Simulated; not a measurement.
# Sb2Na2Ti2O, r2SCAN: a self-consistent calculation at fixed positions

Program: an electronic-structure code (development build), plane waves with its own PAW datasets. The cell is strained, with displaced atoms. It was generated, and needn't be a real material.

## Input

Lengths are in Å, energies in eV and positions fractional. Keys for the starting density, mixing and convergence are left out.

```yaml
crystal:
  lattice:
    - [0.016905, 4.044053, -0.002069]
    - [4.105212, 0.016905, -0.010164]
    - [2.081322, 2.034604, -8.206703]
  atoms:
    - { symbol: Sb, position: [0.114138, 0.113175, 0.751849] }
    - { symbol: Sb, position: [0.870718, 0.8448, 0.232115] }
    - { symbol: Na, position: [0.311871, 0.337217, 0.345806] }
    - { symbol: Na, position: [0.706567, 0.696941, 0.643911] }
    - { symbol: Ti, position: [0.508411, 0.039825, 0.007433] }
    - { symbol: Ti, position: [0.067817, 0.554571, 0.993514] }
    - { symbol: O, position: [0.521996, 0.508983, 0.992076] }
kpoints:
  mp_grid: { grid: [5, 5, 3], shift: [0.0, 0.5, 0.0] }
magnetization:
  spin_polarized: false
scf:
  occupations: { method: fermi_dirac }
  lower_state_search: "off"
hamiltonian:
  pseudopotentials: { kind: paw }
  xc: r2scan
basis:
  ecutwfc: 500
```

## Result

- Free energy: -21557.9738 eV per cell, -3079.7105 eV per atom (its zero depends on the PAW datasets)
- Energy extrapolated to zero smearing: -21557.9243 eV per cell
- Valence electrons: 78
- k-points at the start of the run: 38
- Spin: not polarised

Electrons near each atom are the smooth valence density's integral over a sphere (radii in Å: Sb 1.40, Na 1.40, Ti 1.40, O 0.95). The spheres may overlap, only waves up to 11 Å⁻¹ are summed, and the values aren't ionic charges.

| Atom | Electrons |
|---|---|
| Sb 1 | 13.33 |
| Sb 2 | 13.41 |
| Na 3 | 8.34 |
| Na 4 | 8.34 |
| Ti 5 | 11.29 |
| Ti 6 | 11.44 |
| O 7 | 5.83 |

Long-wave Fourier components of the smooth valence density, as its integral over the cell times exp(-iG·r), in electrons:

| h k l | d, Å | Re | Im |
|---|---|---|---|
| 0 0 1 | 8.200 | 19.5 | -0.01 |
| 0 0 2 | 4.100 | -3.55 | -2.11 |
| 0 1 1 | 3.987 | 4.96 | 3.75 |
| 0 1 0 | 3.978 | 3.40 | 3.71 |
| 1 0 1 | 3.927 | 2.00 | -0.24 |
| 1 0 0 | 3.925 | 5.19 | -1.47 |
| 0 1 2 | 3.291 | -1.83 | -3.90 |
| 0 1 -1 | 3.275 | -4.27 | -1.10 |
| 1 0 2 | 3.253 | -3.19 | -3.03 |
| 1 0 -1 | 3.250 | -4.66 | -3.73 |
| 1 1 1 | 2.893 | 22.0 | 8.80 |
| 1 -1 0 | 2.869 | 20.4 | -1.98 |
| 0 0 3 | 2.733 | 26.6 | 1.20 |
| 1 1 2 | 2.732 | -10.4 | 7.83 |

This state isn't known to be the ground state.
